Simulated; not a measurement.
# Cl2Ce2O4Mn2Bi4, PBE: a self-consistent calculation at fixed positions

Program: an electronic-structure code (development build), plane waves with its own PAW datasets. The cell is a stack of two films. It was generated, and needn't be a real material.

## Input

Lengths are in Å, energies in eV and positions fractional. Keys for the starting density, mixing and convergence are left out.

```yaml
crystal:
  lattice:
    - [4.193181, 0.002131, 0.004365]
    - [0.002131, 4.175749, -0.010632]
    - [0.019448, -0.04737, 18.638113]
  atoms:
    - { symbol: Cl, position: [0.907207, 0.901339, 0.325529] }
    - { symbol: Cl, position: [0.461782, 0.368796, 0.225062] }
    - { symbol: Ce, position: [0.912863, 0.879011, 0.157686] }
    - { symbol: Ce, position: [0.395858, 0.386518, 0.03321] }
    - { symbol: O, position: [0.919141, 0.374872, 0.091546] }
    - { symbol: O, position: [0.400088, 0.873615, 0.100105] }
    - { symbol: Mn, position: [0.354052, 0.013287, 0.619856] }
    - { symbol: Mn, position: [0.895648, 0.547084, 0.616248] }
    - { symbol: O, position: [0.867065, 0.034544, 0.778344] }
    - { symbol: O, position: [0.38717, 0.522843, 0.457114] }
    - { symbol: Bi, position: [0.899617, 0.039774, 0.527026] }
    - { symbol: Bi, position: [0.363277, 0.558143, 0.704309] }
    - { symbol: Bi, position: [0.41395, 0.032775, 0.90739] }
    - { symbol: Bi, position: [0.913317, 0.51168, 0.914523] }
kpoints:
  mp_grid: { grid: [4, 4, 1], shift: [0.5, 0.0, 0.5] }
magnetization:
  spin_polarized: false
scf:
  occupations: { method: fermi_dirac }
  lower_state_search: "off"
hamiltonian:
  pseudopotentials: { kind: paw }
  xc: pbe
basis:
  ecutwfc: 420
```

## Result

- Free energy: -74958.8111 eV per cell, -5354.2008 eV per atom (its zero depends on the PAW datasets)
- Energy extrapolated to zero smearing: -74958.3010 eV per cell
- Valence electrons: 152
- k-points at the start of the run: 8
- Spin: not polarised

Electrons near each atom are the smooth valence density's integral over a sphere (radii in Å: Cl 1.28, Ce 1.40, O 0.95, Mn 1.40, Bi 1.40). The spheres may overlap, only waves up to 11 Å⁻¹ are summed, and the values aren't ionic charges.

| Atom | Electrons |
|---|---|
| Cl 1 | 6.01 |
| Cl 2 | 6.15 |
| Ce 3 | 9.21 |
| Ce 4 | 9.52 |
| O 5 | 5.66 |
| O 6 | 5.66 |
| Mn 7 | 14.45 |
| Mn 8 | 14.41 |
| O 9 | 5.26 |
| O 10 | 5.17 |
| Bi 11 | 12.79 |
| Bi 12 | 12.92 |
| Bi 13 | 13.02 |
| Bi 14 | 13.02 |

Long-wave Fourier components of the smooth valence density, as its integral over the cell times exp(-iG·r), in electrons:

| h k l | d, Å | Re | Im |
|---|---|---|---|
| 0 0 1 | 18.638 | 5.13 | 24.6 |
| 0 0 2 | 9.319 | 15.0 | -32.2 |
| 0 0 3 | 6.213 | 4.92 | 23.6 |
| 0 0 4 | 4.660 | -24.3 | 8.07 |
| 1 0 0 | 4.193 | 3.36 | -3.19 |
| 0 1 0 | 4.176 | 0.85 | 1.35 |
| 1 0 1 | 4.093 | -1.34 | -4.14 |
| 1 0 -1 | 4.089 | -14.3 | 0.04 |
| 0 1 -1 | 4.079 | -6.09 | -2.56 |
| 0 1 1 | 4.070 | -7.26 | -10.0 |
| 1 0 2 | 3.827 | -2.03 | -0.33 |
| 1 0 -2 | 3.821 | 8.63 | 1.59 |
| 0 1 -2 | 3.818 | -3.59 | -10.3 |
| 0 1 2 | 3.803 | 4.42 | -5.66 |

This state isn't known to be the ground state.
